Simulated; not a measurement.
# Si4Be4, PBEsol: a self-consistent calculation at fixed positions

Program: an electronic-structure code (development build), plane waves with its own PAW datasets. The cell is a known structure type with other elements put in, at an estimated volume. It was generated, and needn't be a real material.

## Input

Lengths are in Å, energies in eV and positions fractional. Keys for the starting density, mixing and convergence are left out.

```yaml
crystal:
  lattice:
    - [4.516714, 0.0, 0.0]
    - [0.0, 4.516714, 0.0]
    - [0.0, 0.0, 4.516714]
  atoms:
    - { symbol: Si, position: [0.15, 0.15, 0.15] }
    - { symbol: Si, position: [0.35, 0.85, 0.65] }
    - { symbol: Si, position: [0.65, 0.35, 0.85] }
    - { symbol: Si, position: [0.85, 0.65, 0.35] }
    - { symbol: Be, position: [0.844, 0.844, 0.844] }
    - { symbol: Be, position: [0.656, 0.156, 0.344] }
    - { symbol: Be, position: [0.344, 0.656, 0.156] }
    - { symbol: Be, position: [0.156, 0.344, 0.656] }
kpoints:
  mp_grid: { grid: [4, 4, 4], shift: [0.5, 0.5, 0.5] }
magnetization:
  spin_polarized: false
scf:
  occupations: { method: fermi_dirac, width: 0.0889 }
  lower_state_search: "off"
hamiltonian:
  pseudopotentials: { kind: paw }
  xc: pbesol
basis:
  ecutwfc: 420
```

## Result

- Free energy: -2844.1964 eV per cell, -355.5245 eV per atom (its zero depends on the PAW datasets)
- Energy extrapolated to zero smearing: -2844.1601 eV per cell
- Valence electrons: 24
- k-points at the start of the run: 4
- Spin: not polarised

Electrons near each atom are the smooth valence density's integral over a sphere (radii in Å: Si 1.40, Be 1.31). The spheres may overlap, only waves up to 11 Å⁻¹ are summed, and the values aren't ionic charges.

| Atom | Electrons |
|---|---|
| Si 1 | 3.55 |
| Si 2 | 3.55 |
| Si 3 | 3.55 |
| Si 4 | 3.55 |
| Be 5 | 2.10 |
| Be 6 | 2.10 |
| Be 7 | 2.10 |
| Be 8 | 2.10 |

Long-wave Fourier components of the smooth valence density, as its integral over the cell times exp(-iG·r), in electrons:

| h k l | d, Å | Re | Im |
|---|---|---|---|
| 0 1 1 | 3.194 | 0.00 | -1.19 |
| 0 1 -1 | 3.194 | 0.00 | -1.19 |
| 1 0 1 | 3.194 | 0.00 | -1.19 |
| 1 0 -1 | 3.194 | 0.00 | 1.19 |
| 1 1 0 | 3.194 | 0.00 | -1.19 |
| 1 -1 0 | 3.194 | 0.00 | -1.19 |
| 1 1 1 | 2.608 | 0.73 | 0.52 |
| 1 1 -1 | 2.608 | 0.73 | -0.52 |
| 1 -1 1 | 2.608 | 0.73 | -0.52 |
| 1 -1 -1 | 2.608 | 0.73 | 0.52 |
| 0 0 2 | 2.258 | -0.60 | 0.00 |
| 0 2 0 | 2.258 | -0.60 | 0.00 |
| 2 0 0 | 2.258 | -0.60 | 0.00 |
| 0 1 2 | 2.020 | 0.00 | -0.05 |

This state isn't known to be the ground state.
